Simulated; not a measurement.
# Nb2P2S2, a composed functional: a self-consistent calculation at fixed positions

Program: an electronic-structure code (development build), plane waves with its own PAW datasets. The cell is a known structure type with other elements put in, then strained and with its atoms displaced. It was generated, and needn't be a real material.

## Input

Lengths are in Å, energies in eV and positions fractional. Keys for the starting density, mixing and convergence are left out.

```yaml
crystal:
  lattice:
    - [-0.028527, -0.00712, 4.57455]
    - [3.346015, 0.018705, -0.020485]
    - [1.720581, 5.984411, -2.306622]
  atoms:
    - { symbol: Nb, position: [0.607174, 0.874121, 0.234427] }
    - { symbol: Nb, position: [0.385454, 0.129516, 0.753826] }
    - { symbol: P, position: [0.235401, 0.504381, 0.010359] }
    - { symbol: P, position: [0.767089, 0.526223, 0.990997] }
    - { symbol: S, position: [0.204181, 0.814941, 0.425135] }
    - { symbol: S, position: [0.798892, 0.211966, 0.584064] }
kpoints:
  mp_grid: { grid: [4, 6, 3], shift: [0.5, 0.5, 0.5] }
magnetization:
  spin_polarized: false
scf:
  occupations: { method: fermi_dirac }
  lower_state_search: "off"
hamiltonian:
  pseudopotentials: { kind: paw }
  xc:
    exchange: { pbe: { weight: 1.0, kappa: 0.686, mu: 0.2731 } }
    correlation: pbe
basis:
  ecutwfc: 420
```

## Result

- Free energy: -12518.2384 eV per cell, -2086.3731 eV per atom (its zero depends on the PAW datasets)
- Energy extrapolated to zero smearing: -12518.1937 eV per cell
- Valence electrons: 48
- k-points at the start of the run: 36
- Spin: not polarised

Electrons near each atom are the smooth valence density's integral over a sphere (radii in Å: Nb 1.40, P 1.39, S 1.32). The spheres may overlap, only waves up to 11 Å⁻¹ are summed, and the values aren't ionic charges.

| Atom | Electrons |
|---|---|
| Nb 1 | 11.62 |
| Nb 2 | 11.63 |
| P 3 | 5.21 |
| P 4 | 5.18 |
| S 5 | 5.52 |
| S 6 | 5.51 |

Long-wave Fourier components of the smooth valence density, as its integral over the cell times exp(-iG·r), in electrons:

| h k l | d, Å | Re | Im |
|---|---|---|---|
| 0 0 1 | 5.971 | 0.49 | 0.26 |
| 1 0 -1 | 4.276 | -10.1 | 0.20 |
| 1 0 0 | 4.267 | -11.2 | -0.35 |
| 0 1 1 | 3.231 | 8.07 | 0.60 |
| 0 1 0 | 3.212 | 7.93 | 0.14 |
| 1 0 -2 | 3.007 | 6.52 | -0.64 |
| 1 0 1 | 2.998 | 4.18 | 0.63 |
| 0 0 2 | 2.986 | -6.93 | -1.21 |
| 1 -1 -1 | 2.716 | -8.00 | 0.47 |
| 1 1 0 | 2.685 | -8.03 | -0.51 |
| 0 1 2 | 2.575 | -11.4 | 0.17 |
| 0 1 -1 | 2.547 | -12.4 | 0.73 |
| 1 -1 -2 | 2.483 | -4.12 | -0.43 |
| 1 -1 0 | 2.463 | -3.67 | -0.24 |

This state isn't known to be the ground state.
